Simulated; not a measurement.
# Al2LuGe2NiI2, r2SCAN +U: a self-consistent calculation at fixed positions

Program: an electronic-structure code (development build), plane waves with its own PAW datasets. The cell is a stack of two films. It was generated, and needn't be a real material.

## Input

Lengths are in Å, energies in eV and positions fractional. Keys for the starting density, mixing and convergence are left out.

```yaml
crystal:
  lattice:
    - [4.286038, 0.129726, 0.030844]
    - [0.218055, 7.224325, 0.121025]
    - [0.05428, 0.126707, 6.941619]
  atoms:
    - { symbol: Al, position: [0.087543, 0.269153, 0.0727] }
    - { symbol: Al, position: [0.526045, 0.98655, 0.287473] }
    - { symbol: Lu, position: [0.030566, 0.6398, 0.391685] }
    - { symbol: Ge, position: [0.061725, 0.854117, 0.116347] }
    - { symbol: Ge, position: [0.557753, 0.378445, 0.273173] }
    - { symbol: Ni, position: [0.779129, 0.304497, 0.650344] }
    - { symbol: I, position: [0.335894, 0.130224, 0.842965] }
    - { symbol: I, position: [0.774432, 0.611294, 0.834113] }
kpoints:
  mp_grid: { grid: [4, 3, 3], shift: [0.0, 0.0, 0.0] }
magnetization:
  spin_polarized: true
scf:
  occupations: { method: fermi_dirac }
hamiltonian:
  pseudopotentials: { kind: paw }
  xc: r2scan
  hubbard:
    projectors: all-electron-ortho-atomic
    sites: [{ species: Ni, l: d, u_eff: 1.81 }]
basis:
  ecutwfc: 500
```

## Result

- Free energy: -45327.6104 eV per cell, -5665.9513 eV per atom (its zero depends on the PAW datasets)
- Energy extrapolated to zero smearing: -45327.5745 eV per cell
- Valence electrons: 111
- k-points at the start of the run: 19
- Spin: collinear
- Total spin moment of the cell: about 1.0 μB

Electrons near each atom are the smooth valence density's integral over a sphere (radii in Å: Al 1.40, Lu 1.40, Ge 1.40, Ni 1.38, I 1.40). The spheres may overlap, only waves up to 11 Å⁻¹ are summed, and the values aren't ionic charges. The spin moments are the program's own, from other spheres that don't overlap.

| Atom | Electrons | Spin moment, μB |
|---|---|---|
| Al 1 | 2.38 | 0.00 |
| Al 2 | 1.84 | -0.01 |
| Lu 3 | 22.85 | 0.01 |
| Ge 4 | 13.10 | 0.02 |
| Ge 5 | 12.92 | 0.00 |
| Ni 6 | 17.21 | 0.96 |
| I 7 | 15.35 | 0.01 |
| I 8 | 15.13 | 0.00 |

Eigenvalues of the Hubbard occupation matrices (spin up; spin down):

- Ni 6 3d: 0.96 0.97 0.98 0.99 0.99; 0.10 0.92 0.95 0.98 0.99

Long-wave Fourier components of the smooth valence density, as its integral over the cell times exp(-iG·r), in electrons:

| h k l | d, Å | Re | Im |
|---|---|---|---|
| 0 1 0 | 7.211 | -21.2 | -0.34 |
| 0 0 1 | 6.938 | -2.49 | 0.50 |
| 0 1 1 | 5.088 | 40.7 | 7.09 |
| 0 1 -1 | 4.916 | -1.14 | -2.93 |
| 1 0 0 | 4.280 | 17.7 | 12.4 |
| 1 1 0 | 3.781 | 0.90 | 8.03 |
| 1 0 1 | 3.665 | -23.4 | -18.8 |
| 1 0 -1 | 3.621 | 5.93 | -0.21 |
| 0 2 0 | 3.606 | -15.9 | -10.8 |
| 1 -1 0 | 3.587 | -12.7 | -54.3 |
| 0 0 2 | 3.469 | -20.2 | 16.9 |
| 1 1 1 | 3.363 | 25.9 | -25.6 |
| 1 1 -1 | 3.279 | -36.4 | 4.90 |
| 0 2 1 | 3.245 | 23.4 | -1.80 |

This state isn't known to be the ground state.
